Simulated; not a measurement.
# PtHf, r2SCAN +U: a self-consistent calculation at fixed positions

Program: an electronic-structure code (development build), plane waves with its own PAW datasets. The cell is a known structure type with other elements put in, at an estimated volume. It was generated, and needn't be a real material.

## Input

Lengths are in Å, energies in eV and positions fractional. Keys for the starting density, mixing and convergence are left out.

```yaml
crystal:
  lattice:
    - [3.308167, 0.0, 0.0]
    - [0.0, 3.308167, 0.0]
    - [0.0, 0.0, 3.308167]
  atoms:
    - { symbol: Pt, position: [0.5, 0.5, 0.5] }
    - { symbol: Hf, position: [0.0, 0.0, 0.0] }
kpoints:
  mp_grid: { grid: [5, 5, 5], shift: [0.0, 0.0, 0.0] }
magnetization:
  spin_polarized: false
scf:
  occupations: { method: fermi_dirac }
  lower_state_search: "off"
hamiltonian:
  pseudopotentials: { kind: paw }
  xc: r2scan
  hubbard:
    projectors: all-electron-ortho-atomic
    sites: [{ species: Hf, l: d, u_eff: 5.22 }]
basis:
  ecutwfc: 500
```

## Result

- Free energy: -28266.6209 eV per cell, -14133.3104 eV per atom (its zero depends on the PAW datasets)
- Energy extrapolated to zero smearing: -28266.6060 eV per cell
- Valence electrons: 44
- k-points at the start of the run: 10
- Spin: not polarised

Electrons near each atom are the smooth valence density's integral over a sphere (radii in Å: Pt 1.40, Hf 1.40). The spheres may overlap, only waves up to 11 Å⁻¹ are summed, and the values aren't ionic charges.

| Atom | Electrons |
|---|---|
| Pt 1 | 17.28 |
| Hf 2 | 23.86 |

Eigenvalues of the Hubbard occupation matrices (for one spin):

- Hf 2 5d: 0.16 0.16 0.35 0.35 0.35

Long-wave Fourier components of the smooth valence density, as its integral over the cell times exp(-iG·r), in electrons:

| h k l | d, Å | Re | Im |
|---|---|---|---|
| 0 0 1 | 3.308 | 6.44 | 0.00 |
| 0 1 0 | 3.308 | 6.44 | 0.00 |
| 1 0 0 | 3.308 | 6.44 | 0.00 |
| 0 1 1 | 2.339 | 22.4 | 0.00 |
| 0 1 -1 | 2.339 | 22.4 | 0.00 |
| 1 0 1 | 2.339 | 22.4 | 0.00 |
| 1 0 -1 | 2.339 | 22.4 | 0.00 |
| 1 1 0 | 2.339 | 22.4 | 0.00 |
| 1 -1 0 | 2.339 | 22.4 | 0.00 |
| 1 1 1 | 1.910 | 5.82 | 0.00 |
| 1 1 -1 | 1.910 | 5.82 | 0.00 |
| 1 -1 1 | 1.910 | 5.82 | 0.00 |
| 1 -1 -1 | 1.910 | 5.82 | 0.00 |
| 0 0 2 | 1.654 | 13.6 | 0.00 |

This state isn't known to be the ground state.
